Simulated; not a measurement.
# CaF6Ti, PBE: a self-consistent calculation at fixed positions

Program: an electronic-structure code (development build), plane waves with its own PAW datasets. The cell is strained, with displaced atoms. It was generated, and needn't be a real material.

## Input

Lengths are in Å, energies in eV and positions fractional. Keys for the starting density, mixing and convergence are left out.

```yaml
crystal:
  lattice:
    - [2.758108, 1.67694, 4.582497]
    - [-2.884631, 1.701458, 4.651308]
    - [-2.800136, -5.14281, 0.065328]
  atoms:
    - { symbol: Ca, position: [0.994265, 0.51248, 0.514305] }
    - { symbol: F, position: [0.443874, 0.760483, 0.234669] }
    - { symbol: F, position: [0.947741, 0.254642, 0.731304] }
    - { symbol: F, position: [0.962825, 0.235758, 0.242536] }
    - { symbol: F, position: [0.521813, 0.289209, 0.753985] }
    - { symbol: F, position: [0.042733, 0.741328, 0.765387] }
    - { symbol: F, position: [0.053062, 0.814579, 0.272883] }
    - { symbol: Ti, position: [0.997473, 0.995426, 0.989901] }
kpoints:
  mp_grid: { grid: [5, 4, 4], shift: [0.0, 0.0, 0.0] }
magnetization:
  spin_polarized: true
  magnetic_field: -95.55
scf:
  occupations: { method: methfessel_paxton, width: 0.0296 }
hamiltonian:
  pseudopotentials: { kind: paw }
  xc: pbe
basis:
  ecutwfc: 420
```

## Result

- Free energy: -9177.2660 eV per cell, -1147.1583 eV per atom (its zero depends on the PAW datasets)
- Energy extrapolated to zero smearing: -9177.2660 eV per cell
- Valence electrons: 64
- k-points at the start of the run: 42
- Spin: collinear, with every site's spin moment under 0.01 μB

Electrons near each atom are the smooth valence density's integral over a sphere (radii in Å: Ca 1.40, F 0.96, Ti 1.40). The spheres may overlap, only waves up to 11 Å⁻¹ are summed, and the values aren't ionic charges.

| Atom | Electrons |
|---|---|
| Ca 1 | 8.86 |
| F 2 | 6.76 |
| F 3 | 6.73 |
| F 4 | 6.71 |
| F 5 | 6.73 |
| F 6 | 6.76 |
| F 7 | 6.75 |
| Ti 8 | 12.19 |

Long-wave Fourier components of the smooth valence density, as its integral over the cell times exp(-iG·r), in electrons:

| h k l | d, Å | Re | Im |
|---|---|---|---|
| 0 0 1 | 4.852 | 1.70 | 1.29 |
| 0 1 0 | 4.700 | 3.06 | 0.36 |
| 1 1 0 | 4.626 | 15.5 | -0.77 |
| 1 0 -1 | 4.607 | 4.26 | -1.14 |
| 1 1 -1 | 4.113 | 28.3 | 2.49 |
| 0 1 1 | 4.072 | 26.5 | -5.13 |
| 1 0 0 | 4.010 | 27.0 | -1.15 |
| 0 1 -1 | 2.946 | 2.00 | 5.18 |
| 1 0 -2 | 2.924 | 1.40 | 0.23 |
| 1 1 1 | 2.895 | 0.52 | -2.14 |
| 1 2 0 | 2.865 | 4.20 | 0.01 |
| 1 -1 -1 | 2.821 | 1.50 | 1.24 |
| 2 1 -1 | 2.802 | 4.64 | 2.45 |
| 1 1 -2 | 2.528 | -4.51 | -0.52 |

This state isn't known to be the ground state.
